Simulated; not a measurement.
# Si4Y2, a composed functional: a self-consistent calculation at fixed positions

Program: an electronic-structure code (development build), plane waves with its own PAW datasets. The cell is a known structure type with other elements put in, at an estimated volume. It was generated, and needn't be a real material.

## Input

Lengths are in Å, energies in eV and positions fractional. Keys for the starting density, mixing and convergence are left out.

```yaml
crystal:
  lattice:
    - [0.0, 3.954633, 0.0]
    - [3.954633, 0.0, 0.0]
    - [1.977316, 1.977316, -6.524314]
  atoms:
    - { symbol: Si, position: [0.4167, 0.4167, 0.1666] }
    - { symbol: Si, position: [0.1667, 0.6667, 0.6666] }
    - { symbol: Si, position: [0.3333, 0.8333, 0.3334] }
    - { symbol: Si, position: [0.5833, 0.5833, 0.8334] }
    - { symbol: "Y", position: [0.0, 0.0, 0.0] }
    - { symbol: "Y", position: [0.75, 0.25, 0.5] }
kpoints:
  mp_grid: { grid: [5, 5, 3], shift: [0.0, 0.0, 0.0] }
magnetization:
  spin_polarized: false
scf:
  occupations: { method: tetrahedron }
  lower_state_search: "off"
hamiltonian:
  pseudopotentials: { kind: paw }
  xc: { exchange: slater, correlation: pbe }
basis:
  ecutwfc: 420
```

## Result

- Free energy: -9786.5313 eV per cell, -1631.0886 eV per atom (its zero depends on the PAW datasets)
- Valence electrons: 38
- k-points at the start of the run: 24
- Spin: not polarised

Electrons near each atom are the smooth valence density's integral over a sphere (radii in Å: Si 1.40, Y 1.40). The spheres may overlap, only waves up to 11 Å⁻¹ are summed, and the values aren't ionic charges.

| Atom | Electrons |
|---|---|
| Si 1 | 3.92 |
| Si 2 | 3.92 |
| Si 3 | 3.92 |
| Si 4 | 3.92 |
| Y 5 | 9.09 |
| Y 6 | 9.09 |

Long-wave Fourier components of the smooth valence density, as its integral over the cell times exp(-iG·r), in electrons:

| h k l | d, Å | Re | Im |
|---|---|---|---|
| 0 1 0 | 3.785 | 3.55 | -3.55 |
| 0 1 1 | 3.785 | 3.55 | 3.55 |
| 1 0 0 | 3.785 | 3.55 | 3.55 |
| 1 0 1 | 3.785 | 3.55 | -3.55 |
| 0 0 2 | 3.262 | 8.87 | 0.00 |
| 0 1 2 | 2.926 | 5.07 | -5.07 |
| 0 1 -1 | 2.926 | 5.07 | 5.07 |
| 1 0 2 | 2.926 | 5.07 | 5.07 |
| 1 0 -1 | 2.926 | 5.07 | -5.07 |
| 1 1 0 | 2.570 | 9.74 | 0.00 |
| 1 1 2 | 2.570 | 9.75 | 0.00 |
| 1 -1 1 | 2.570 | 9.75 | 0.00 |
| 1 -1 -1 | 2.570 | 9.75 | 0.00 |
| 0 1 3 | 2.178 | 3.59 | 3.59 |

This state isn't known to be the ground state.
